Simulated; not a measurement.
# AuCd, PBE: a self-consistent calculation at fixed positions

Program: an electronic-structure code (development build), plane waves with its own PAW datasets. The cell matches entry 9008803 of the Crystallography Open Database, at 0.965 times its volume per atom.

## Input

Lengths are in Å, energies in eV and positions fractional. Keys for the starting density, mixing and convergence are left out.

```yaml
crystal:
  lattice:
    - [3.300982, 0.0, 0.0]
    - [0.0, 3.300982, 0.0]
    - [0.0, 0.0, 3.300982]
  atoms:
    - { symbol: Au, position: [0.0, 0.0, 0.0] }
    - { symbol: Cd, position: [0.5, 0.5, 0.5] }
kpoints:
  mp_grid: { grid: [5, 5, 5], shift: [0.0, 0.0, 0.0] }
magnetization:
  spin_polarized: false
scf:
  occupations: { method: fermi_dirac }
  lower_state_search: "off"
hamiltonian:
  pseudopotentials: { kind: paw }
  xc: pbe
basis:
  ecutwfc: 420
```

## Result

- Free energy: -21404.1002 eV per cell, -10702.0501 eV per atom (its zero depends on the PAW datasets)
- Energy extrapolated to zero smearing: -21404.0949 eV per cell
- Valence electrons: 39
- k-points at the start of the run: 10
- Spin: not polarised

Electrons near each atom are the smooth valence density's integral over a sphere (radii in Å: Au 1.40, Cd 1.40). The spheres may overlap, only waves up to 11 Å⁻¹ are summed, and the values aren't ionic charges.

| Atom | Electrons |
|---|---|
| Au 1 | 17.88 |
| Cd 2 | 18.84 |

Long-wave Fourier components of the smooth valence density, as its integral over the cell times exp(-iG·r), in electrons:

| h k l | d, Å | Re | Im |
|---|---|---|---|
| 0 0 1 | 3.301 | -1.60 | 0.00 |
| 0 1 0 | 3.301 | -1.60 | 0.00 |
| 1 0 0 | 3.301 | -1.60 | 0.00 |
| 0 1 1 | 2.334 | 19.8 | 0.00 |
| 0 1 -1 | 2.334 | 19.8 | 0.00 |
| 1 0 1 | 2.334 | 19.8 | 0.00 |
| 1 0 -1 | 2.334 | 19.8 | 0.00 |
| 1 1 0 | 2.334 | 19.8 | 0.00 |
| 1 -1 0 | 2.334 | 19.8 | 0.00 |
| 1 1 1 | 1.906 | -2.22 | 0.00 |
| 1 1 -1 | 1.906 | -2.22 | 0.00 |
| 1 -1 1 | 1.906 | -2.22 | 0.00 |
| 1 -1 -1 | 1.906 | -2.22 | 0.00 |
| 0 0 2 | 1.651 | 11.8 | 0.00 |

This state isn't known to be the ground state.
